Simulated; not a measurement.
# As, PBEsol: a self-consistent calculation at fixed positions

Program: an electronic-structure code (development build), plane waves with its own PAW datasets. The system is an isolated atom, molecule or cluster in a periodic box.

## Input

Lengths are in Å, energies in eV and positions fractional. Keys for the starting density, mixing and convergence are left out.

```yaml
crystal:
  lattice:
    - [9.118159, 0.0, 0.0]
    - [0.0, 9.118159, 0.0]
    - [0.0, 0.0, 9.118159]
  atoms:
    - { symbol: As, position: [0.5, 0.5, 0.5], spin: 3.0 }
kpoints:
  mp_grid: { grid: [1, 1, 1], shift: [0.0, 0.0, 0.0] }
magnetization:
  spin_polarized: true
scf:
  occupations: { method: cold, width: 0.0267 }
hamiltonian:
  pseudopotentials: { kind: paw }
  xc: pbesol
basis:
  ecutwfc: 420
```

## Result

- Free energy: -4809.6092 eV per cell, -4809.6092 eV per atom (its zero depends on the PAW datasets)
- Energy extrapolated to zero smearing: -4809.6092 eV per cell
- Valence electrons: 15
- k-points at the start of the run: 1
- Spin: collinear
- Total spin moment of the cell: about 3.0 μB

Electrons near each atom are the smooth valence density's integral over a sphere (radii in Å: As 1.40). The spheres may overlap, only waves up to 11 Å⁻¹ are summed, and the values aren't ionic charges. The spin moments are the program's own, from other spheres that don't overlap.

| Atom | Electrons | Spin moment, μB |
|---|---|---|
| As 1 | 13.47 | 3.00 |

Long-wave Fourier components of the smooth valence density, as its integral over the cell times exp(-iG·r), in electrons:

| h k l | d, Å | Re | Im |
|---|---|---|---|
| 0 0 1 | 9.118 | -14.2 | 0.00 |
| 0 1 0 | 9.118 | -14.2 | 0.00 |
| 1 0 0 | 9.118 | -14.2 | 0.00 |
| 0 1 1 | 6.447 | 13.5 | 0.00 |
| 0 1 -1 | 6.447 | 13.5 | 0.00 |
| 1 0 1 | 6.447 | 13.5 | 0.00 |
| 1 0 -1 | 6.447 | 13.5 | 0.00 |
| 1 1 0 | 6.447 | 13.5 | 0.00 |
| 1 -1 0 | 6.447 | 13.5 | 0.00 |
| 1 1 1 | 5.264 | -12.8 | 0.00 |
| 1 1 -1 | 5.264 | -12.8 | 0.00 |
| 1 -1 1 | 5.264 | -12.8 | 0.00 |
| 1 -1 -1 | 5.264 | -12.8 | 0.00 |
| 0 0 2 | 4.559 | 12.3 | 0.00 |

This state isn't known to be the ground state.
